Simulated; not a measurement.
# Eu2Os3B5, r2SCAN: a self-consistent calculation at fixed positions

Program: an electronic-structure code (development build), plane waves with its own PAW datasets. The cell is strained, with displaced atoms. It was generated, and needn't be a real material.

## Input

Lengths are in Å, energies in eV and positions fractional. Keys for the starting density, mixing and convergence are left out.

```yaml
crystal:
  lattice:
    - [-0.006241, 4.143875, -0.000112]
    - [0.6732, -2.073076, 5.385576]
    - [6.739346, -2.082102, 0.016088]
  atoms:
    - { symbol: Eu, position: [0.060415, 0.403443, 0.229697] }
    - { symbol: Eu, position: [0.40933, 0.561384, 0.79379] }
    - { symbol: Os, position: [0.85389, 0.889134, 0.39748] }
    - { symbol: Os, position: [0.677988, 0.179041, 0.610639] }
    - { symbol: B, position: [0.4842, 0.077335, 0.887837] }
    - { symbol: B, position: [0.582902, 0.960503, 0.129472] }
    - { symbol: Os, position: [0.015821, 0.9964, 0.998496] }
    - { symbol: B, position: [0.741263, 0.525307, 0.454356] }
    - { symbol: B, position: [0.393697, 0.955577, 0.333369] }
    - { symbol: B, position: [0.133507, 0.059978, 0.67262] }
kpoints:
  mp_grid: { grid: [5, 4, 3], shift: [0.0, 0.5, 0.5] }
magnetization:
  spin_polarized: false
scf:
  occupations: { method: fermi_dirac }
  lower_state_search: standard
hamiltonian:
  pseudopotentials: { kind: paw }
  xc: r2scan
basis:
  ecutwfc: 500
```

## Result

- Free energy: -52523.9619 eV per cell, -5252.3962 eV per atom (its zero depends on the PAW datasets)
- Energy extrapolated to zero smearing: -52523.8315 eV per cell
- Valence electrons: 97
- k-points at the start of the run: 30
- Spin: not polarised

Electrons near each atom are the smooth valence density's integral over a sphere (radii in Å: Eu 1.40, Os 1.40, B 1.15). The spheres may overlap, only waves up to 11 Å⁻¹ are summed, and the values aren't ionic charges.

| Atom | Electrons |
|---|---|
| Eu 1 | 14.79 |
| Eu 2 | 14.69 |
| Os 3 | 15.57 |
| Os 4 | 15.16 |
| B 5 | 3.31 |
| B 6 | 3.53 |
| Os 7 | 15.05 |
| B 8 | 3.10 |
| B 9 | 3.07 |
| B 10 | 3.11 |

Long-wave Fourier components of the smooth valence density, as its integral over the cell times exp(-iG·r), in electrons:

| h k l | d, Å | Re | Im |
|---|---|---|---|
| 0 0 1 | 6.683 | -3.46 | -0.60 |
| 0 1 0 | 5.384 | 11.7 | -6.22 |
| 0 1 1 | 4.477 | 1.68 | -0.61 |
| 0 1 -1 | 3.956 | -2.86 | 4.76 |
| 1 -1 -1 | 3.764 | 6.29 | 1.17 |
| 1 0 0 | 3.758 | 10.3 | 7.40 |
| 1 0 -1 | 3.674 | 3.66 | 6.32 |
| 1 -1 0 | 3.668 | 8.42 | 16.6 |
| 0 0 2 | 3.341 | -4.62 | 3.74 |
| 0 1 2 | 3.014 | 7.78 | 2.33 |
| 1 -1 -2 | 2.993 | 12.0 | -35.6 |
| 1 0 1 | 2.984 | 6.73 | -35.5 |
| 1 0 -2 | 2.861 | 4.82 | 11.1 |
| 1 -1 1 | 2.853 | 10.1 | 3.82 |

This state isn't known to be the ground state.
